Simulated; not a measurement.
# PtF6Zn, r2SCAN: a self-consistent calculation at fixed positions

Program: an electronic-structure code (development build), plane waves with its own PAW datasets. The cell is strained, with displaced atoms. It was generated, and needn't be a real material.

## Input

Lengths are in Å, energies in eV and positions fractional. Keys for the starting density, mixing and convergence are left out.

```yaml
crystal:
  lattice:
    - [2.450411, 4.215709, 0.025123]
    - [-2.463336, 4.223172, -0.016282]
    - [0.04261, -2.808238, 4.483205]
  atoms:
    - { symbol: Pt, position: [0.008911, 0.0001, 0.003897] }
    - { symbol: F, position: [0.229795, 0.644641, 0.743246] }
    - { symbol: F, position: [0.861446, 0.236568, 0.747818] }
    - { symbol: F, position: [0.64006, 0.86783, 0.742028] }
    - { symbol: F, position: [0.767229, 0.356789, 0.257867] }
    - { symbol: F, position: [0.128007, 0.765747, 0.256814] }
    - { symbol: F, position: [0.353351, 0.132304, 0.257339] }
    - { symbol: Zn, position: [0.496708, 0.49832, 0.502824] }
kpoints:
  mp_grid: { grid: [5, 5, 4], shift: [0.5, 0.0, 0.0] }
magnetization:
  spin_polarized: false
scf:
  occupations: { method: fermi_dirac, width: 0.0368 }
  lower_state_search: "off"
hamiltonian:
  pseudopotentials: { kind: paw }
  xc: r2scan
basis:
  ecutwfc: 500
```

## Result

- Free energy: -20718.0359 eV per cell, -2589.7545 eV per atom (its zero depends on the PAW datasets)
- Energy extrapolated to zero smearing: -20718.0359 eV per cell
- Valence electrons: 72
- k-points at the start of the run: 51
- Spin: not polarised

Electrons near each atom are the smooth valence density's integral over a sphere (radii in Å: Pt 1.40, F 0.96, Zn 1.40). The spheres may overlap, only waves up to 11 Å⁻¹ are summed, and the values aren't ionic charges.

| Atom | Electrons |
|---|---|
| Pt 1 | 18.45 |
| F 2 | 6.87 |
| F 3 | 6.84 |
| F 4 | 6.81 |
| F 5 | 6.84 |
| F 6 | 6.82 |
| F 7 | 6.88 |
| Zn 8 | 12.32 |

Long-wave Fourier components of the smooth valence density, as the integral over the cell of the density times exp(-iG·r), in electrons:

| h k l | d, Å | Re | Im |
|---|---|---|---|
| 0 0 1 | 4.486 | 2.37 | -0.14 |
| 1 0 0 | 4.063 | 5.57 | -0.77 |
| 0 1 0 | 4.038 | 5.34 | -0.07 |
| 1 1 -1 | 4.024 | 5.60 | -1.06 |
| 0 1 -1 | 3.616 | 27.3 | 0.42 |
| 1 1 0 | 3.578 | 27.1 | -0.36 |
| 1 0 -1 | 3.562 | 27.3 | 0.41 |
| 1 0 1 | 2.656 | 11.9 | -1.00 |
| 1 1 -2 | 2.628 | 11.5 | 0.09 |
| 0 1 1 | 2.621 | 11.7 | -0.46 |
| 1 -1 0 | 2.457 | 2.92 | -0.75 |
| 1 2 -1 | 2.444 | 3.33 | -0.21 |
| 2 1 -1 | 2.438 | 3.14 | -0.54 |
| 0 1 -2 | 2.288 | -1.35 | 0.10 |

This state isn't known to be the ground state.
